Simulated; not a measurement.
# Nd2O3, r2SCAN with spin-orbit coupling: a self-consistent calculation at fixed positions

Program: an electronic-structure code (development build), plane waves with its own PAW datasets. The cell matches entry 1010281 of the Crystallography Open Database, at 1.008 times its volume per atom.

## Input

Lengths are in Å, energies in eV and positions fractional. Keys for the starting density, mixing and convergence are left out.

```yaml
crystal:
  lattice:
    - [3.849753, 0.0, 0.0]
    - [-1.924877, 3.333987, 0.0]
    - [0.0, 0.0, 6.025265]
  atoms:
    - { symbol: Nd, position: [0.3333, 0.6667, 0.25], spin: 3, spin_axis: [0.0, 0.0, 1.0] }
    - { symbol: Nd, position: [0.6667, 0.3333, 0.75], spin: 3, spin_axis: [0.0, 0.0, 1.0] }
    - { symbol: O, position: [0.25, 0.25, 0.0] }
    - { symbol: O, position: [0.75, 0.0, 0.0] }
    - { symbol: O, position: [0.0, 0.75, 0.0] }
kpoints:
  mp_grid: { grid: [5, 5, 3], shift: [0.0, 0.0, 0.0] }
magnetization:
  noncollinear: true
  spin_orbit: true
scf:
  occupations: { method: fermi_dirac }
hamiltonian:
  pseudopotentials: { kind: paw_fr }
  xc: r2scan
basis:
  ecutwfc: 500
```

## Result

- Free energy: -16358.9316 eV per cell, -3271.7863 eV per atom (its zero depends on the PAW datasets)
- Energy extrapolated to zero smearing: -16358.8851 eV per cell
- Valence electrons: 46
- k-points at the start of the run: 45
- Spin: spinor wavefunctions
- Total spin moment of the cell: about (0.0, 0.0, 6.2) μB

Electrons near each atom are the smooth valence density's integral over a sphere (radii in Å: Nd 1.40, O 0.95). The spheres may overlap, only waves up to 11 Å⁻¹ are summed, and the values aren't ionic charges. The spin moments are the program's own, under a smooth weight round each atom that overlaps its neighbours', so an atom can show some of a neighbour's spin and they needn't add up to the total.

| Atom | Electrons | Spin moment (x, y, z), μB |
|---|---|---|
| Nd 1 | 11.97 | 0.00, 0.00, 2.98 |
| Nd 2 | 11.97 | 0.00, 0.00, 2.98 |
| O 3 | 5.83 | 0.00, 0.00, -0.49 |
| O 4 | 5.83 | 0.00, 0.00, -0.49 |
| O 5 | 5.83 | 0.00, 0.00, -0.49 |

Long-wave Fourier components of the smooth valence density, as the integral over the cell of the density times exp(-iG·r), in electrons:

| h k l | d, Å | Re | Im |
|---|---|---|---|
| 0 0 1 | 6.025 | 16.8 | 0.00 |
| 0 1 0 | 3.334 | -2.94 | 0.00 |
| 1 0 0 | 3.334 | -2.94 | 0.00 |
| 1 -1 0 | 3.334 | -2.95 | 0.00 |
| 0 0 2 | 3.013 | 0.23 | 0.00 |
| 0 1 1 | 2.917 | 15.3 | 0.00 |
| 0 1 -1 | 2.917 | -6.86 | 0.00 |
| 1 0 1 | 2.917 | -6.86 | 0.00 |
| 1 0 -1 | 2.917 | 15.3 | 0.00 |
| 1 -1 1 | 2.917 | 15.3 | 0.00 |
| 1 -1 -1 | 2.917 | -6.86 | 0.00 |
| 0 1 2 | 2.235 | 7.40 | 0.00 |
| 0 1 -2 | 2.235 | 7.50 | 0.00 |
| 1 0 2 | 2.235 | 7.50 | 0.00 |

This state isn't known to be the ground state. An open f shell has many self-consistent states, and a run often ends in a higher one.
